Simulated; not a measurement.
# ThN, r2SCAN with spin-orbit coupling: a self-consistent calculation at fixed positions

Program: an electronic-structure code (development build), plane waves with its own PAW datasets. The cell is a known structure type with other elements put in, at an estimated volume. It was generated, and needn't be a real material.

## Input

Lengths are in Å, energies in eV and positions fractional. Keys for the starting density, mixing and convergence are left out.

```yaml
crystal:
  lattice:
    - [0.0, 2.54162, 2.54162]
    - [2.54162, 0.0, 2.54162]
    - [2.54162, 2.54162, 0.0]
  atoms:
    - { symbol: Th, position: [0.0, 0.0, 0.0] }
    - { symbol: "N", position: [0.5, 0.5, 0.5] }
kpoints:
  mp_grid: { grid: [6, 6, 6], shift: [0.0, 0.0, 0.0] }
magnetization:
  noncollinear: true
  spin_orbit: true
scf:
  occupations: { method: fermi_dirac }
hamiltonian:
  pseudopotentials: { kind: paw_fr }
  xc: r2scan
basis:
  ecutwfc: 500
```

## Result

- Free energy: -13601.6202 eV per cell, -6800.8101 eV per atom (its zero depends on the PAW datasets)
- Energy extrapolated to zero smearing: -13601.6134 eV per cell
- Valence electrons: 17
- k-points at the start of the run: 16
- Spin: spinor wavefunctions, with every site's spin moment under 0.01 μB

Electrons near each atom are the smooth valence density's integral over a sphere (radii in Å: Th 1.40, N 1.02). The spheres may overlap, only waves up to 11 Å⁻¹ are summed, and the values aren't ionic charges.

| Atom | Electrons |
|---|---|
| Th 1 | 8.70 |
| N 2 | 4.94 |

Long-wave Fourier components of the smooth valence density, as its integral over the cell times exp(-iG·r), in electrons:

| h k l | d, Å | Re | Im |
|---|---|---|---|
| 0 0 1 | 2.935 | 0.24 | 0.00 |
| 0 1 0 | 2.935 | 0.24 | 0.00 |
| 1 0 0 | 2.935 | 0.24 | 0.00 |
| 1 1 1 | 2.935 | 0.24 | 0.00 |
| 0 1 1 | 2.542 | 5.60 | 0.00 |
| 1 0 1 | 2.542 | 5.60 | 0.00 |
| 1 1 0 | 2.542 | 5.60 | 0.00 |
| 0 1 -1 | 1.797 | 2.13 | 0.00 |
| 1 0 -1 | 1.797 | 2.13 | 0.00 |
| 1 1 2 | 1.797 | 2.13 | 0.00 |
| 1 2 1 | 1.797 | 2.13 | 0.00 |
| 1 -1 0 | 1.797 | 2.13 | 0.00 |
| 2 1 1 | 1.797 | 2.13 | 0.00 |
| 0 1 2 | 1.533 | -1.16 | 0.00 |

This state isn't known to be the ground state.
